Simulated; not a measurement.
# Pb2Bi2Cl2O4, HSE06: a self-consistent calculation at fixed positions

Program: an electronic-structure code (development build), plane waves with its own PAW datasets. The cell is strained, with displaced atoms. It was generated, and needn't be a real material.

## Input

Lengths are in Å, energies in eV and positions fractional. Keys for the starting density, mixing and convergence are left out.

```yaml
crystal:
  lattice:
    - [-5.582543, 0.043301, 0.02587]
    - [0.042901, -5.81993, -0.048236]
    - [2.76271, 0.032102, 6.183627]
  atoms:
    - { symbol: Pb, position: [0.368259, 0.735449, 0.728912] }
    - { symbol: Pb, position: [0.649911, 0.252237, 0.252855] }
    - { symbol: Bi, position: [0.04372, 0.730186, 0.186709] }
    - { symbol: Bi, position: [0.865324, 0.254837, 0.824198] }
    - { symbol: Cl, position: [0.735398, 0.784432, 0.489359] }
    - { symbol: Cl, position: [0.232712, 0.233729, 0.481822] }
    - { symbol: O, position: [0.729322, 0.971079, 0.01408] }
    - { symbol: O, position: [0.284187, 0.520404, 0.019906] }
    - { symbol: O, position: [0.293086, 0.048734, 0.040728] }
    - { symbol: O, position: [0.731938, 0.540774, 0.016135] }
kpoints:
  mp_grid: { grid: [2, 2, 2], shift: [0, 0, 0] }
magnetization:
  spin_polarized: false
scf:
  occupations: { method: gaussian, width: 0.0212 }
hamiltonian:
  pseudopotentials: { kind: paw }
  xc: hse06
basis:
  ecutwfc: 420
```

## Result

The hybrid ran on the mesh above. Its free energy and density were then corrected to a 4×3×3 mesh, by adding the change that a PBE run showed between the two meshes.

- Free energy: -53047.6694 eV per cell, -5304.7669 eV per atom (its zero depends on the PAW datasets)
- Valence electrons: 96
- k-points at the start of the run: 8
- Spin: not polarised

Electrons near each atom are the smooth valence density's integral over a sphere (radii in Å: Pb 1.40, Bi 1.40, Cl 1.28, O 0.95). The spheres may overlap, only waves up to 11 Å⁻¹ are summed, and the values aren't ionic charges.

| Atom | Electrons |
|---|---|
| Pb 1 | 11.74 |
| Pb 2 | 11.87 |
| Bi 3 | 12.81 |
| Bi 4 | 12.43 |
| Cl 5 | 6.21 |
| Cl 6 | 6.21 |
| O 7 | 5.61 |
| O 8 | 5.52 |
| O 9 | 5.52 |
| O 10 | 5.73 |

Long-wave Fourier components of the smooth valence density, as its integral over the cell times exp(-iG·r), in electrons:

| h k l | d, Å | Re | Im |
|---|---|---|---|
| 0 0 1 | 6.196 | 19.2 | -4.94 |
| 0 1 0 | 5.819 | -1.26 | 1.24 |
| 1 0 0 | 5.107 | 1.00 | 6.23 |
| 1 0 -1 | 5.072 | -0.16 | 7.30 |
| 0 1 -1 | 4.278 | -1.25 | 0.24 |
| 0 1 1 | 4.206 | -3.34 | -0.82 |
| 1 -1 0 | 3.878 | -13.0 | 0.30 |
| 1 -1 -1 | 3.836 | 16.4 | 0.60 |
| 1 1 -1 | 3.811 | -16.4 | -3.88 |
| 1 1 0 | 3.799 | 10.7 | 2.55 |
| 1 0 1 | 3.335 | 6.70 | 0.16 |
| 1 0 -2 | 3.306 | 7.66 | -3.34 |
| 0 0 2 | 3.098 | -0.68 | -4.74 |
| 1 -1 1 | 2.922 | -28.1 | -4.08 |

This state isn't known to be the ground state.
